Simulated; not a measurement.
# Tl2Sb2Bi8, r2SCAN: a self-consistent calculation at fixed positions

Program: an electronic-structure code (development build), plane waves with its own PAW datasets. The cell is a known structure type with other elements put in, then strained and with its atoms displaced. It was generated, and needn't be a real material.

## Input

Lengths are in Å, energies in eV and positions fractional. Keys for the starting density, mixing and convergence are left out.

```yaml
crystal:
  lattice:
    - [0.080072, 6.345071, -0.024901]
    - [6.935023, 0.089484, -0.010949]
    - [-1.966565, 3.176107, -7.4082]
  atoms:
    - { symbol: Tl, position: [0.779996, 0.746756, 0.492901] }
    - { symbol: Tl, position: [0.236178, 0.242719, 0.516825] }
    - { symbol: Sb, position: [0.000481, 0.993276, 0.987515] }
    - { symbol: Sb, position: [0.514436, 0.506727, 0.000724] }
    - { symbol: Bi, position: [0.007257, 0.97393, 0.691825] }
    - { symbol: Bi, position: [0.191116, 0.521228, 0.309004] }
    - { symbol: Bi, position: [0.999941, 0.062057, 0.329546] }
    - { symbol: Bi, position: [0.816973, 0.466064, 0.680982] }
    - { symbol: Bi, position: [0.36639, 0.18695, 0.87617] }
    - { symbol: Bi, position: [0.729539, 0.304185, 0.128425] }
    - { symbol: Bi, position: [0.646599, 0.811122, 0.12657] }
    - { symbol: Bi, position: [0.260724, 0.684892, 0.874377] }
kpoints:
  mp_grid: { grid: [3, 3, 3], shift: [0.5, 0.0, 0.5] }
magnetization:
  spin_polarized: false
scf:
  occupations: { method: fermi_dirac }
  lower_state_search: "off"
hamiltonian:
  pseudopotentials: { kind: paw }
  xc: r2scan
basis:
  ecutwfc: 500
```

## Result

- Free energy: -135182.8443 eV per cell, -11265.2370 eV per atom (its zero depends on the PAW datasets)
- Energy extrapolated to zero smearing: -135182.7329 eV per cell
- Valence electrons: 176
- k-points at the start of the run: 14
- Spin: not polarised

Electrons near each atom are the smooth valence density's integral over a sphere (radii in Å: Tl 1.40, Sb 1.40, Bi 1.40). The spheres may overlap, only waves up to 11 Å⁻¹ are summed, and the values aren't ionic charges.

| Atom | Electrons |
|---|---|
| Tl 1 | 11.50 |
| Tl 2 | 11.56 |
| Sb 3 | 14.07 |
| Sb 4 | 13.98 |
| Bi 5 | 13.22 |
| Bi 6 | 13.08 |
| Bi 7 | 13.02 |
| Bi 8 | 13.11 |
| Bi 9 | 13.04 |
| Bi 10 | 13.15 |
| Bi 11 | 13.15 |
| Bi 12 | 13.15 |

Long-wave Fourier components of the smooth valence density, as its integral over the cell times exp(-iG·r), in electrons:

| h k l | d, Å | Re | Im |
|---|---|---|---|
| 0 0 1 | 7.399 | 19.6 | 1.78 |
| 0 1 0 | 6.694 | -0.05 | -2.96 |
| 1 0 1 | 5.847 | -17.4 | 3.24 |
| 1 0 0 | 5.814 | 19.0 | 0.73 |
| 0 1 -1 | 5.767 | 0.50 | 0.41 |
| 1 1 0 | 4.694 | 20.6 | -1.61 |
| 1 -1 1 | 4.585 | 23.0 | 0.26 |
| 0 1 1 | 4.424 | -0.99 | 4.70 |
| 1 1 1 | 4.242 | 39.3 | 3.94 |
| 1 -1 0 | 4.137 | 39.7 | -0.38 |
| 1 0 2 | 3.909 | 29.8 | 4.47 |
| 1 0 -1 | 3.879 | -33.8 | -1.04 |
| 1 1 -1 | 3.733 | 25.7 | 0.40 |
| 0 0 2 | 3.699 | 10.9 | 1.32 |

This state isn't known to be the ground state.
